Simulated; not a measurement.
# Si3Pd3Mn3, PBE: a self-consistent calculation at fixed positions

Program: an electronic-structure code (development build), plane waves with its own PAW datasets. The cell is a known structure type with other elements put in, at an estimated volume. It was generated, and needn't be a real material.

## Input

Lengths are in Å, energies in eV and positions fractional. Keys for the starting density, mixing and convergence are left out.

```yaml
crystal:
  lattice:
    - [3.318641, 5.748052, 0.0]
    - [-3.318641, 5.748052, 0.0]
    - [0.0, 0.0, 3.576074]
  atoms:
    - { symbol: Si, position: [0.3333, 0.3334, 0.0] }
    - { symbol: Si, position: [0.6667, 0.6666, 0.0] }
    - { symbol: Si, position: [0.0, 0.0, 0.5] }
    - { symbol: Pd, position: [0.2589, 0.7411, 0.0] }
    - { symbol: Pd, position: [0.7411, 0.0, 0.0] }
    - { symbol: Pd, position: [0.0, 0.2589, 0.0] }
    - { symbol: Mn, position: [0.5914, 0.4086, 0.5] }
    - { symbol: Mn, position: [0.4086, 0.0, 0.5] }
    - { symbol: Mn, position: [0.0, 0.5914, 0.5] }
kpoints:
  mp_grid: { grid: [3, 3, 5], shift: [0.0, 0.0, 0.5] }
magnetization:
  spin_polarized: false
scf:
  occupations: { method: fermi_dirac, width: 0.0261 }
  lower_state_search: "off"
hamiltonian:
  pseudopotentials: { kind: paw }
  xc: pbe
basis:
  ecutwfc: 420
```

## Result

- Free energy: -34522.4284 eV per cell, -3835.8254 eV per atom (its zero depends on the PAW datasets)
- Energy extrapolated to zero smearing: -34522.4007 eV per cell
- Valence electrons: 111
- k-points at the start of the run: 12
- Spin: not polarised

Electrons near each atom are the smooth valence density's integral over a sphere (radii in Å: Si 1.40, Pd 1.40, Mn 1.40). The spheres may overlap, only waves up to 11 Å⁻¹ are summed, and the values aren't ionic charges.

| Atom | Electrons |
|---|---|
| Si 1 | 3.45 |
| Si 2 | 3.45 |
| Si 3 | 3.68 |
| Pd 4 | 17.48 |
| Pd 5 | 17.48 |
| Pd 6 | 17.48 |
| Mn 7 | 14.23 |
| Mn 8 | 14.23 |
| Mn 9 | 14.23 |

Long-wave Fourier components of the smooth valence density, as its integral over the cell times exp(-iG·r), in electrons:

| h k l | d, Å | Re | Im |
|---|---|---|---|
| 0 1 0 | 5.748 | 4.96 | 0.00 |
| 1 1 0 | 5.748 | 4.97 | 0.00 |
| 1 0 0 | 5.748 | 4.97 | 0.00 |
| 0 0 1 | 3.576 | 6.61 | 0.00 |
| 1 2 0 | 3.319 | -23.8 | 4.41 |
| 1 -1 0 | 3.319 | -23.8 | 4.41 |
| 2 1 0 | 3.319 | -23.8 | -4.41 |
| 0 1 1 | 3.036 | 15.3 | 0.00 |
| 0 1 -1 | 3.036 | 15.3 | 0.00 |
| 1 0 1 | 3.036 | 15.3 | 0.00 |
| 1 0 -1 | 3.036 | 15.3 | 0.00 |
| 1 1 1 | 3.036 | 15.3 | 0.00 |
| 1 1 -1 | 3.036 | 15.3 | 0.00 |
| 0 2 0 | 2.874 | 7.24 | 0.00 |

This state isn't known to be the ground state.
